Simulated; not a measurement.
# Yb2S4Rb2, PBE: a self-consistent calculation at fixed positions

Program: an electronic-structure code (development build), plane waves with its own PAW datasets. The cell matches entry 4030789 of the Crystallography Open Database, at 1.046 times its volume per atom.

## Input

Lengths are in Å, energies in eV and positions fractional. Keys for the starting density, mixing and convergence are left out.

```yaml
crystal:
  lattice:
    - [4.05149033, 2.33912404, 15.37420286]
    - [-2.02574517, 1.16956202, 7.68710143]
    - [0.0, -2.33912404, 7.68710143]
  atoms:
    - { symbol: Yb, position: [0.25, 0.5, 0.5], spin: 1.0 }
    - { symbol: Yb, position: [0.75, 0.5, 0.5], spin: 1.0 }
    - { symbol: S, position: [0.1154, 0.2308, 0.2308] }
    - { symbol: S, position: [0.6154, 0.2308, 0.2308] }
    - { symbol: S, position: [0.3846, 0.7692, 0.7692] }
    - { symbol: S, position: [0.8846, 0.7692, 0.7692] }
    - { symbol: Rb, position: [0.0, 0.0, 0.0] }
    - { symbol: Rb, position: [0.5, 0.0, 0.0] }
kpoints:
  mp_grid: { grid: [3, 5, 5], shift: [0.5, 0.5, 0.5] }
magnetization:
  spin_polarized: true
scf:
  occupations: { method: fermi_dirac, width: 0.0169 }
hamiltonian:
  pseudopotentials: { kind: paw }
  xc: pbe
basis:
  ecutwfc: 420
```

## Result

- Free energy: -37745.5312 eV per cell, -4718.1914 eV per atom (its zero depends on the PAW datasets)
- Energy extrapolated to zero smearing: -37745.5267 eV per cell
- Valence electrons: 90
- k-points at the start of the run: 24
- Spin: collinear
- Total spin moment of the cell: about 1.6 μB

Electrons near each atom are the smooth valence density's integral over a sphere (radii in Å: Yb 1.40, S 1.32, Rb 1.40). The spheres may overlap, only waves up to 11 Å⁻¹ are summed, and the values aren't ionic charges. The spin moments are the program's own, from other spheres that don't overlap.

| Atom | Electrons | Spin moment, μB |
|---|---|---|
| Yb 1 | 21.94 | 0.54 |
| Yb 2 | 21.94 | 0.54 |
| S 3 | 5.33 | 0.10 |
| S 4 | 5.33 | 0.10 |
| S 5 | 5.33 | 0.10 |
| S 6 | 5.33 | 0.10 |
| Rb 7 | 7.48 | 0.01 |
| Rb 8 | 7.48 | 0.01 |

Long-wave Fourier components of the smooth valence density, as the integral over the cell of the density times exp(-iG·r), in electrons:

| h k l | d, Å | Re | Im |
|---|---|---|---|
| 2 1 1 | 7.687 | -36.7 | 0.00 |
| 4 2 2 | 3.844 | 36.4 | 0.00 |
| 2 0 0 | 3.469 | -23.8 | 0.00 |
| 0 0 1 | 3.469 | -23.8 | 0.00 |
| 0 1 0 | 3.469 | -23.8 | 0.00 |
| 0 1 1 | 3.357 | 31.9 | 0.00 |
| 2 1 0 | 3.357 | 31.9 | 0.00 |
| 2 0 1 | 3.357 | 31.9 | 0.00 |
| 4 1 1 | 2.997 | 50.6 | 0.00 |
| 2 2 1 | 2.997 | 50.6 | 0.00 |
| 2 1 2 | 2.997 | 50.6 | 0.00 |
| 2 2 2 | 2.792 | -18.5 | 0.00 |
| 4 2 1 | 2.792 | -18.5 | 0.00 |
| 4 1 2 | 2.792 | -18.5 | 0.00 |

This state isn't known to be the ground state.
